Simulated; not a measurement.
# Lu2Co2SiC, RPBE: a self-consistent calculation at fixed positions

Program: an electronic-structure code (development build), plane waves with its own PAW datasets. The cell is a known structure type with other elements put in, then strained and with its atoms displaced. It was generated, and needn't be a real material.

## Input

Lengths are in Å, energies in eV and positions fractional. Keys for the starting density, mixing and convergence are left out.

```yaml
crystal:
  lattice:
    - [-2.000054, 2.952189, 4.262487]
    - [3.939487, -0.088477, 0.033109]
    - [1.865078, 3.04216, -4.383708]
  atoms:
    - { symbol: Lu, position: [0.304807, 0.747344, 0.692274] }
    - { symbol: Lu, position: [0.67468, 0.18478, 0.303807] }
    - { symbol: Co, position: [0.79208, 0.56716, 0.772593] }
    - { symbol: Co, position: [0.255369, 0.497412, 0.245981] }
    - { symbol: Si, position: [0.96614, 0.992277, 0.029343] }
    - { symbol: C, position: [0.514442, 0.506493, 0.513872] }
kpoints:
  mp_grid: { grid: [4, 5, 4], shift: [0.5, 0.5, 0.0] }
magnetization:
  spin_polarized: false
scf:
  occupations: { method: fermi_dirac }
  lower_state_search: "off"
hamiltonian:
  pseudopotentials: { kind: paw }
  xc: rpbe
basis:
  ecutwfc: 420
```

## Result

- Free energy: -40644.2363 eV per cell, -6774.0394 eV per atom (its zero depends on the PAW datasets)
- Energy extrapolated to zero smearing: -40644.1734 eV per cell
- Valence electrons: 92
- k-points at the start of the run: 40
- Spin: not polarised

Electrons near each atom are the smooth valence density's integral over a sphere (radii in Å: Lu 1.40, Co 1.39, Si 1.40, C 1.06). The spheres may overlap, only waves up to 11 Å⁻¹ are summed, and the values aren't ionic charges.

| Atom | Electrons |
|---|---|
| Lu 1 | 22.82 |
| Lu 2 | 22.83 |
| Co 3 | 17.58 |
| Co 4 | 17.59 |
| Si 5 | 3.42 |
| C 6 | 4.63 |

Long-wave Fourier components of the smooth valence density, as its integral over the cell times exp(-iG·r), in electrons:

| h k l | d, Å | Re | Im |
|---|---|---|---|
| 0 0 1 | 5.022 | -12.9 | -0.54 |
| 1 0 0 | 4.837 | -14.1 | -0.74 |
| 1 0 -1 | 4.337 | 4.83 | -3.38 |
| 0 1 0 | 3.606 | -20.2 | 7.25 |
| 1 -1 -1 | 3.563 | -8.17 | -5.77 |
| 1 -1 0 | 3.358 | -28.4 | 5.59 |
| 0 1 1 | 3.224 | -38.1 | -6.39 |
| 1 0 1 | 2.993 | 13.2 | 7.40 |
| 0 1 -1 | 2.702 | 33.0 | 5.27 |
| 1 0 -2 | 2.645 | 28.0 | 1.24 |
| 2 -1 -1 | 2.610 | 21.9 | -1.52 |
| 1 -1 -2 | 2.598 | 15.3 | -3.77 |
| 1 1 0 | 2.576 | 20.1 | 9.45 |
| 2 0 -1 | 2.563 | 30.0 | 3.01 |

This state isn't known to be the ground state.
